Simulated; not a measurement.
# Se6P2Tl2, a composed functional: a self-consistent calculation at fixed positions

Program: an electronic-structure code (development build), plane waves with its own PAW datasets. The cell is a known structure type with other elements put in, then strained and with its atoms displaced. It was generated, and needn't be a real material.

## Input

Lengths are in Å, energies in eV and positions fractional. Keys for the starting density, mixing and convergence are left out.

```yaml
crystal:
  lattice:
    - [-0.087043, 7.116883, 0.065818]
    - [4.094824, -3.565465, 4.675833]
    - [4.045317, 3.465287, -4.708846]
  atoms:
    - { symbol: Se, position: [0.501013, 0.327174, 0.29662] }
    - { symbol: Se, position: [0.467687, 0.701332, 0.708362] }
    - { symbol: P, position: [0.332207, 0.339329, 0.651163] }
    - { symbol: P, position: [0.636842, 0.647855, 0.364162] }
    - { symbol: Tl, position: [0.975791, 0.720943, 0.754647] }
    - { symbol: Tl, position: [0.954131, 0.263311, 0.283246] }
    - { symbol: Se, position: [0.465485, 0.212434, 0.753149] }
    - { symbol: Se, position: [0.005544, 0.224515, 0.777482] }
    - { symbol: Se, position: [0.533135, 0.744197, 0.211318] }
    - { symbol: Se, position: [0.032605, 0.770467, 0.230525] }
kpoints:
  mp_grid: { grid: [3, 3, 3], shift: [0.0, 0.0, 0.5] }
magnetization:
  spin_polarized: false
scf:
  occupations: { method: fermi_dirac }
  lower_state_search: "off"
hamiltonian:
  pseudopotentials: { kind: paw }
  xc: { exchange: r2scan, correlation: pbesol }
basis:
  ecutwfc: 500
```

## Result

- Free energy: -57373.4839 eV per cell, -5737.3484 eV per atom (its zero depends on the PAW datasets)
- Energy extrapolated to zero smearing: -57373.4837 eV per cell
- Valence electrons: 132
- k-points at the start of the run: 14
- Spin: not polarised

Electrons near each atom are the smooth valence density's integral over a sphere (radii in Å: Se 1.40, P 1.39, Tl 1.40). The spheres may overlap, only waves up to 11 Å⁻¹ are summed, and the values aren't ionic charges.

| Atom | Electrons |
|---|---|
| Se 1 | 15.56 |
| Se 2 | 15.34 |
| P 3 | 6.01 |
| P 4 | 5.88 |
| Tl 5 | 11.12 |
| Tl 6 | 11.11 |
| Se 7 | 15.27 |
| Se 8 | 15.52 |
| Se 9 | 15.35 |
| Se 10 | 15.03 |

Long-wave Fourier components of the smooth valence density, as its integral over the cell times exp(-iG·r), in electrons:

| h k l | d, Å | Re | Im |
|---|---|---|---|
| 0 0 1 | 6.190 | -6.54 | 0.85 |
| 0 1 0 | 6.143 | -11.2 | 1.16 |
| 1 0 0 | 5.734 | -11.1 | -2.11 |
| 1 -1 1 | 5.634 | -10.1 | 0.08 |
| 1 -1 0 | 5.422 | 15.6 | 0.46 |
| 1 0 1 | 5.293 | 20.8 | 1.14 |
| 0 1 -1 | 4.724 | -8.45 | -0.58 |
| 0 1 1 | 4.069 | 18.7 | 9.26 |
| 1 0 -1 | 3.596 | -2.15 | -0.22 |
| 2 -1 1 | 3.557 | -4.26 | 18.1 |
| 1 1 0 | 3.540 | 7.02 | -1.97 |
| 1 -2 1 | 3.529 | -1.40 | 3.53 |
| 1 -1 2 | 3.510 | 0.79 | 2.75 |
| 1 -1 -1 | 3.357 | 3.69 | 2.34 |

This state isn't known to be the ground state.
